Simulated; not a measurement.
# Sr2S2Se2, PBE: a self-consistent calculation at fixed positions

Program: an electronic-structure code (development build), plane waves with its own PAW datasets. The cell is a known structure type with other elements put in, then strained and with its atoms displaced. It was generated, and needn't be a real material.

## Input

Lengths are in Å, energies in eV and positions fractional. Keys for the starting density, mixing and convergence are left out.

```yaml
crystal:
  lattice:
    - [3.200406, 3.258572, -0.040892]
    - [3.136242, -3.195569, -0.018687]
    - [1.90314, 0.043877, -7.709407]
  atoms:
    - { symbol: Sr, position: [0.305653, 0.299269, 0.792047] }
    - { symbol: Sr, position: [0.630844, 0.730392, 0.227078] }
    - { symbol: S, position: [0.845826, 0.948415, 0.610177] }
    - { symbol: S, position: [0.142833, 0.13822, 0.389617] }
    - { symbol: Se, position: [0.216538, 0.728713, 0.004024] }
    - { symbol: Se, position: [0.796749, 0.249092, 0.985695] }
kpoints:
  mp_grid: { grid: [4, 4, 3], shift: [0.0, 0.0, 0.5] }
magnetization:
  spin_polarized: false
scf:
  occupations: { method: methfessel_paxton, width: 0.1359 }
  lower_state_search: "off"
hamiltonian:
  pseudopotentials: { kind: paw }
  xc: pbe
basis:
  ecutwfc: 420
```

## Result

- Free energy: -19835.4927 eV per cell, -3305.9155 eV per atom (its zero depends on the PAW datasets)
- Energy extrapolated to zero smearing: -19835.4935 eV per cell
- Valence electrons: 64
- k-points at the start of the run: 26
- Spin: not polarised

Electrons near each atom are the smooth valence density's integral over a sphere (radii in Å: Sr 1.40, S 1.32, Se 1.40). The spheres may overlap, only waves up to 11 Å⁻¹ are summed, and the values aren't ionic charges.

| Atom | Electrons |
|---|---|
| Sr 1 | 8.26 |
| Sr 2 | 8.11 |
| S 3 | 5.34 |
| S 4 | 5.36 |
| Se 5 | 15.09 |
| Se 6 | 15.11 |

Long-wave Fourier components of the smooth valence density, as its integral over the cell times exp(-iG·r), in electrons:

| h k l | d, Å | Re | Im |
|---|---|---|---|
| 0 0 1 | 7.691 | 25.3 | 0.78 |
| 1 0 0 | 4.487 | 4.83 | -1.55 |
| 0 1 0 | 4.408 | 2.15 | -1.76 |
| 1 0 1 | 4.234 | 6.47 | 0.92 |
| 0 1 1 | 4.149 | 3.71 | 0.28 |
| 0 0 2 | 3.845 | 15.2 | 2.93 |
| 1 0 -1 | 3.595 | -2.37 | -3.28 |
| 0 1 -1 | 3.566 | -15.9 | 0.78 |
| 1 0 2 | 3.233 | 16.6 | 0.94 |
| 1 -1 0 | 3.227 | -8.12 | 6.87 |
| 0 1 2 | 3.186 | 10.7 | -2.20 |
| 1 1 1 | 3.131 | 10.2 | 1.78 |
| 1 1 0 | 3.068 | 14.4 | -0.16 |
| 1 -1 1 | 2.982 | -21.3 | 1.45 |

This state isn't known to be the ground state.
